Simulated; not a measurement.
# NiSnTm, PBE: a self-consistent calculation at fixed positions

Program: an electronic-structure code (development build), plane waves with its own PAW datasets. The cell is a known structure type with other elements put in, at an estimated volume. It was generated, and needn't be a real material.

## Input

Lengths are in Å, energies in eV and positions fractional. Keys for the starting density, mixing and convergence are left out.

```yaml
crystal:
  lattice:
    - [0.0, 3.135427, 3.135427]
    - [3.135427, 0.0, 3.135427]
    - [3.135427, 3.135427, 0.0]
  atoms:
    - { symbol: Ni, position: [0.0, 0.0, 0.0] }
    - { symbol: Sn, position: [0.25, 0.25, 0.25] }
    - { symbol: Tm, position: [0.75, 0.75, 0.75] }
kpoints:
  mp_grid: { grid: [5, 5, 5], shift: [0.0, 0.0, 0.0] }
magnetization:
  spin_polarized: false
scf:
  occupations: { method: tetrahedron }
  lower_state_search: "off"
hamiltonian:
  pseudopotentials: { kind: paw }
  xc: pbe
basis:
  ecutwfc: 420
```

## Result

- Free energy: -24776.4032 eV per cell, -8258.8011 eV per atom (its zero depends on the PAW datasets)
- Valence electrons: 55
- k-points at the start of the run: 10
- Spin: not polarised

Electrons near each atom are the smooth valence density's integral over a sphere (radii in Å: Ni 1.38, Sn 1.40, Tm 1.40). The spheres may overlap, only waves up to 11 Å⁻¹ are summed, and the values aren't ionic charges.

| Atom | Electrons |
|---|---|
| Ni 1 | 17.80 |
| Sn 2 | 12.49 |
| Tm 3 | 21.06 |

Long-wave Fourier components of the smooth valence density, as the integral over the cell of the density times exp(-iG·r), in electrons:

| h k l | d, Å | Re | Im |
|---|---|---|---|
| 0 1 0 | 3.620 | 14.8 | 7.93 |
| 1 0 0 | 3.620 | 14.8 | 7.93 |
| 0 0 1 | 3.620 | 14.8 | 7.93 |
| 1 1 1 | 3.620 | 14.8 | -7.93 |
| 0 1 1 | 3.135 | -10.7 | 0.00 |
| 1 0 1 | 3.135 | -10.7 | 0.00 |
| 1 1 0 | 3.135 | -10.7 | 0.00 |
| 1 -1 0 | 2.217 | 30.0 | 0.00 |
| 0 1 -1 | 2.217 | 30.0 | 0.00 |
| 1 0 -1 | 2.217 | 30.0 | 0.00 |
| 1 2 1 | 2.217 | 30.0 | 0.00 |
| 2 1 1 | 2.217 | 30.0 | 0.00 |
| 1 1 2 | 2.217 | 30.0 | 0.00 |
| 0 2 1 | 1.891 | 9.90 | -6.18 |

This state isn't known to be the ground state. Spin polarisation was switched off, and a magnetic state may lie much lower.
